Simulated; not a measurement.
# S4Cl4Nb2, PBE: a self-consistent calculation at fixed positions

Program: an electronic-structure code (development build), plane waves with its own PAW datasets. The cell is strained, with displaced atoms. It was generated, and needn't be a real material.

## Input

Lengths are in Å, energies in eV and positions fractional. Keys for the starting density, mixing and convergence are left out.

```yaml
crystal:
  lattice:
    - [-0.680956, -0.009657, 6.190278]
    - [-0.416005, -5.561784, 3.094577]
    - [5.910531, 0.080826, 3.165614]
  atoms:
    - { symbol: S, position: [0.846317, 0.01521, 0.358967] }
    - { symbol: S, position: [0.125952, 0.989411, 0.691787] }
    - { symbol: Cl, position: [0.467681, 0.55382, 0.205349] }
    - { symbol: Cl, position: [0.999513, 0.560654, 0.77627] }
    - { symbol: Cl, position: [0.584984, 0.38993, 0.786024] }
    - { symbol: Cl, position: [0.99904, 0.425003, 0.266505] }
    - { symbol: Nb, position: [0.073733, 0.760138, 0.035649] }
    - { symbol: Nb, position: [0.852381, 0.263156, 0.999581] }
    - { symbol: S, position: [0.649645, 0.010212, 0.139532] }
    - { symbol: S, position: [0.355278, 0.982326, 0.865049] }
kpoints:
  mp_grid: { grid: [4, 3, 3], shift: [0.5, 0.5, 0.5] }
magnetization:
  spin_polarized: false
scf:
  occupations: { method: gaussian, width: 0.0163 }
hamiltonian:
  pseudopotentials: { kind: paw }
  xc: pbe
basis:
  ecutwfc: 420
```

## Result

- Free energy: -17038.8311 eV per cell, -1703.8831 eV per atom (its zero depends on the PAW datasets)
- Energy extrapolated to zero smearing: -17038.8311 eV per cell
- Valence electrons: 78
- k-points at the start of the run: 18
- Spin: not polarised

Electrons near each atom are the smooth valence density's integral over a sphere (radii in Å: S 1.32, Cl 1.28, Nb 1.40). The spheres may overlap, only waves up to 11 Å⁻¹ are summed, and the values aren't ionic charges.

| Atom | Electrons |
|---|---|
| S 1 | 5.27 |
| S 2 | 5.44 |
| Cl 3 | 6.37 |
| Cl 4 | 6.25 |
| Cl 5 | 6.29 |
| Cl 6 | 6.22 |
| Nb 7 | 11.54 |
| Nb 8 | 11.69 |
| S 9 | 5.58 |
| S 10 | 5.33 |

Long-wave Fourier components of the smooth valence density, as the integral over the cell of the density times exp(-iG·r), in electrons:

| h k l | d, Å | Re | Im |
|---|---|---|---|
| 0 0 1 | 6.220 | 26.3 | -1.67 |
| 0 1 0 | 5.555 | -1.91 | -2.17 |
| 1 1 0 | 5.154 | 15.0 | 2.01 |
| 1 0 0 | 5.100 | 16.1 | 5.88 |
| 1 0 1 | 4.836 | 12.5 | 2.15 |
| 1 1 1 | 4.793 | 15.3 | 0.89 |
| 0 1 -1 | 4.200 | -2.75 | -0.73 |
| 0 1 1 | 4.088 | 0.40 | 1.27 |
| 1 1 -1 | 3.461 | 2.50 | 1.21 |
| 1 0 -1 | 3.413 | 1.25 | 2.68 |
| 1 0 2 | 3.182 | 5.91 | 2.61 |
| 1 1 2 | 3.145 | 10.8 | -1.38 |
| 1 2 0 | 3.136 | -9.87 | -1.43 |
| 0 0 2 | 3.110 | -3.58 | -0.53 |

This state isn't known to be the ground state.
